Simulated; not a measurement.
# O5CuCdBa2, r2SCAN: a self-consistent calculation at fixed positions

Program: an electronic-structure code (development build), plane waves with its own PAW datasets. The cell is a known structure type with other elements put in, at an estimated volume. It was generated, and needn't be a real material.

## Input

Lengths are in Å, energies in eV and positions fractional. Keys for the starting density, mixing and convergence are left out.

```yaml
crystal:
  lattice:
    - [3.78584075, 0.0, 0.0]
    - [0.0, 3.78584075, 0.0]
    - [0.0, 0.0, 9.38101757]
  atoms:
    - { symbol: O, position: [0.5, 0.5, 0.0] }
    - { symbol: Cu, position: [0.0, 0.0, 0.5] }
    - { symbol: O, position: [0.5, 0.0, 0.5] }
    - { symbol: O, position: [0.0, 0.5, 0.5] }
    - { symbol: Cd, position: [0.0, 0.0, 0.0] }
    - { symbol: O, position: [0.0, 0.0, 0.3] }
    - { symbol: O, position: [0.0, 0.0, 0.7] }
    - { symbol: Ba, position: [0.5, 0.5, 0.308] }
    - { symbol: Ba, position: [0.5, 0.5, 0.692] }
kpoints:
  mp_grid: { grid: [5, 5, 2], shift: [0.0, 0.0, 0.5] }
magnetization:
  spin_polarized: false
scf:
  occupations: { method: fermi_dirac, width: 0.0266 }
  lower_state_search: "off"
hamiltonian:
  pseudopotentials: { kind: paw }
  xc: r2scan
basis:
  ecutwfc: 500
```

## Result

- Free energy: -29671.8641 eV per cell, -3296.8738 eV per atom (its zero depends on the PAW datasets)
- Energy extrapolated to zero smearing: -29671.8586 eV per cell
- Valence electrons: 89
- k-points at the start of the run: 6
- Spin: not polarised

Electrons near each atom are the smooth valence density's integral over a sphere (radii in Å: O 0.95, Cu 1.40, Cd 1.40, Ba 1.40). The spheres may overlap, only waves up to 11 Å⁻¹ are summed, and the values aren't ionic charges.

| Atom | Electrons |
|---|---|
| O 1 | 5.44 |
| Cu 2 | 20.09 |
| O 3 | 5.73 |
| O 4 | 5.73 |
| Cd 5 | 18.35 |
| O 6 | 5.64 |
| O 7 | 5.64 |
| Ba 8 | 7.52 |
| Ba 9 | 7.52 |

Long-wave Fourier components of the smooth valence density, as its integral over the cell times exp(-iG·r), in electrons:

| h k l | d, Å | Re | Im |
|---|---|---|---|
| 0 0 1 | 9.381 | -15.1 | 0.00 |
| 0 0 2 | 4.691 | 31.3 | 0.00 |
| 0 1 0 | 3.786 | 25.9 | 0.00 |
| 1 0 0 | 3.786 | 25.9 | 0.00 |
| 0 1 1 | 3.511 | -5.34 | 0.00 |
| 0 1 -1 | 3.511 | -5.34 | 0.00 |
| 1 0 1 | 3.511 | -5.34 | 0.00 |
| 1 0 -1 | 3.511 | -5.34 | 0.00 |
| 0 0 3 | 3.127 | 8.94 | 0.00 |
| 0 1 2 | 2.946 | 20.7 | 0.00 |
| 0 1 -2 | 2.946 | 20.7 | 0.00 |
| 1 0 2 | 2.946 | 20.7 | 0.00 |
| 1 0 -2 | 2.946 | 20.7 | 0.00 |
| 1 1 0 | 2.677 | 35.5 | 0.00 |

This state isn't known to be the ground state.
